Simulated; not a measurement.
# Li2Ge, PBE: a self-consistent calculation at fixed positions

Program: an electronic-structure code (development build), plane waves with its own PAW datasets. The cell is a known structure type with other elements put in, at an estimated volume. It was generated, and needn't be a real material.

## Input

Lengths are in Å, energies in eV and positions fractional. Keys for the starting density, mixing and convergence are left out.

```yaml
crystal:
  lattice:
    - [0.0, 2.542478, 2.542478]
    - [2.542478, 0.0, 2.542478]
    - [2.542478, 2.542478, 0.0]
  atoms:
    - { symbol: Li, position: [0.25, 0.25, 0.25] }
    - { symbol: Li, position: [0.75, 0.75, 0.75] }
    - { symbol: Ge, position: [0.5, 0.5, 0.5] }
kpoints:
  mp_grid: { grid: [6, 6, 6], shift: [0.0, 0.0, 0.0] }
magnetization:
  spin_polarized: false
scf:
  occupations: { method: fermi_dirac, width: 0.1329 }
  lower_state_search: "off"
hamiltonian:
  pseudopotentials: { kind: paw }
  xc: pbe
basis:
  ecutwfc: 420
```

## Result

- Free energy: -4702.1867 eV per cell, -1567.3956 eV per atom (its zero depends on the PAW datasets)
- Energy extrapolated to zero smearing: -4702.1455 eV per cell
- Valence electrons: 20
- k-points at the start of the run: 16
- Spin: not polarised

Electrons near each atom are the smooth valence density's integral over a sphere (radii in Å: Li 1.40, Ge 1.40). The spheres may overlap, only waves up to 11 Å⁻¹ are summed, and the values aren't ionic charges.

| Atom | Electrons |
|---|---|
| Li 1 | 3.89 |
| Li 2 | 3.89 |
| Ge 3 | 13.23 |

Long-wave Fourier components of the smooth valence density, as its integral over the cell times exp(-iG·r), in electrons:

| h k l | d, Å | Re | Im |
|---|---|---|---|
| 0 0 1 | 2.936 | -9.55 | 0.00 |
| 0 1 0 | 2.936 | -9.55 | 0.00 |
| 1 0 0 | 2.936 | -9.55 | 0.00 |
| 1 1 1 | 2.936 | -9.55 | 0.00 |
| 0 1 1 | 2.542 | 5.29 | 0.00 |
| 1 0 1 | 2.542 | 5.29 | 0.00 |
| 1 1 0 | 2.542 | 5.29 | 0.00 |
| 0 1 -1 | 1.798 | 9.41 | 0.00 |
| 1 0 -1 | 1.798 | 9.41 | 0.00 |
| 1 1 2 | 1.798 | 9.41 | 0.00 |
| 1 2 1 | 1.798 | 9.41 | 0.00 |
| 1 -1 0 | 1.798 | 9.41 | 0.00 |
| 2 1 1 | 1.798 | 9.41 | 0.00 |
| 0 1 2 | 1.533 | -5.70 | 0.00 |

This state isn't known to be the ground state.
